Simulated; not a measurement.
# Gd2Ru3Si2, PBE: a self-consistent calculation at fixed positions

Program: an electronic-structure code (development build), plane waves with its own PAW datasets. The cell is a known structure type with other elements put in, then strained and with its atoms displaced. It was generated, and needn't be a real material.

## Input

Lengths are in Å, energies in eV and positions fractional. Keys for the starting density, mixing and convergence are left out.

```yaml
crystal:
  lattice:
    - [0.045359, 4.093638, -0.044968]
    - [5.269521, -1.989382, 0.00613]
    - [1.370605, 0.086941, -6.70598]
  atoms:
    - { symbol: Gd, position: [0.586119, 0.253816, 0.640509] }
    - { symbol: Gd, position: [0.377637, 0.758381, 0.337617] }
    - { symbol: Ru, position: [0.310567, 0.552406, 0.833457] }
    - { symbol: Ru, position: [0.685899, 0.336756, 0.162269] }
    - { symbol: Ru, position: [0.9838, 0.963916, 0.000785] }
    - { symbol: Si, position: [0.015284, 0.157641, 0.394005] }
    - { symbol: Si, position: [0.892462, 0.752367, 0.663032] }
kpoints:
  mp_grid: { grid: [5, 4, 3], shift: [0.5, 0.5, 0.5] }
magnetization:
  spin_polarized: false
scf:
  occupations: { method: fermi_dirac }
  lower_state_search: "off"
hamiltonian:
  pseudopotentials: { kind: paw }
  xc: pbe
basis:
  ecutwfc: 420
```

## Result

- Free energy: -37557.9034 eV per cell, -5365.4148 eV per atom (its zero depends on the PAW datasets)
- Energy extrapolated to zero smearing: -37557.0574 eV per cell
- Valence electrons: 92
- k-points at the start of the run: 30
- Spin: not polarised

Electrons near each atom are the smooth valence density's integral over a sphere (radii in Å: Gd 1.40, Ru 1.40, Si 1.40). The spheres may overlap, only waves up to 11 Å⁻¹ are summed, and the values aren't ionic charges.

| Atom | Electrons |
|---|---|
| Gd 1 | 15.99 |
| Gd 2 | 15.86 |
| Ru 3 | 14.93 |
| Ru 4 | 14.82 |
| Ru 5 | 14.69 |
| Si 6 | 3.48 |
| Si 7 | 3.52 |

Long-wave Fourier components of the smooth valence density, as its integral over the cell times exp(-iG·r), in electrons:

| h k l | d, Å | Re | Im |
|---|---|---|---|
| 0 0 1 | 6.700 | 6.66 | -0.38 |
| 0 1 0 | 5.181 | -4.68 | -3.72 |
| 0 1 1 | 4.572 | 8.19 | -5.43 |
| 1 0 0 | 3.829 | -13.9 | -0.17 |
| 1 -1 0 | 3.784 | -7.79 | -1.60 |
| 0 1 -1 | 3.747 | -4.32 | 6.82 |
| 1 0 1 | 3.470 | 20.3 | 0.86 |
| 1 -1 -1 | 3.374 | 15.0 | -7.39 |
| 0 0 2 | 3.350 | -7.30 | -1.30 |
| 1 -1 1 | 3.221 | 13.4 | 9.90 |
| 1 0 -1 | 3.196 | 10.3 | 1.73 |
| 0 1 2 | 3.116 | -11.8 | -1.31 |
| 1 1 0 | 2.662 | 33.2 | 8.78 |
| 1 0 2 | 2.649 | 40.7 | 5.21 |

This state isn't known to be the ground state.
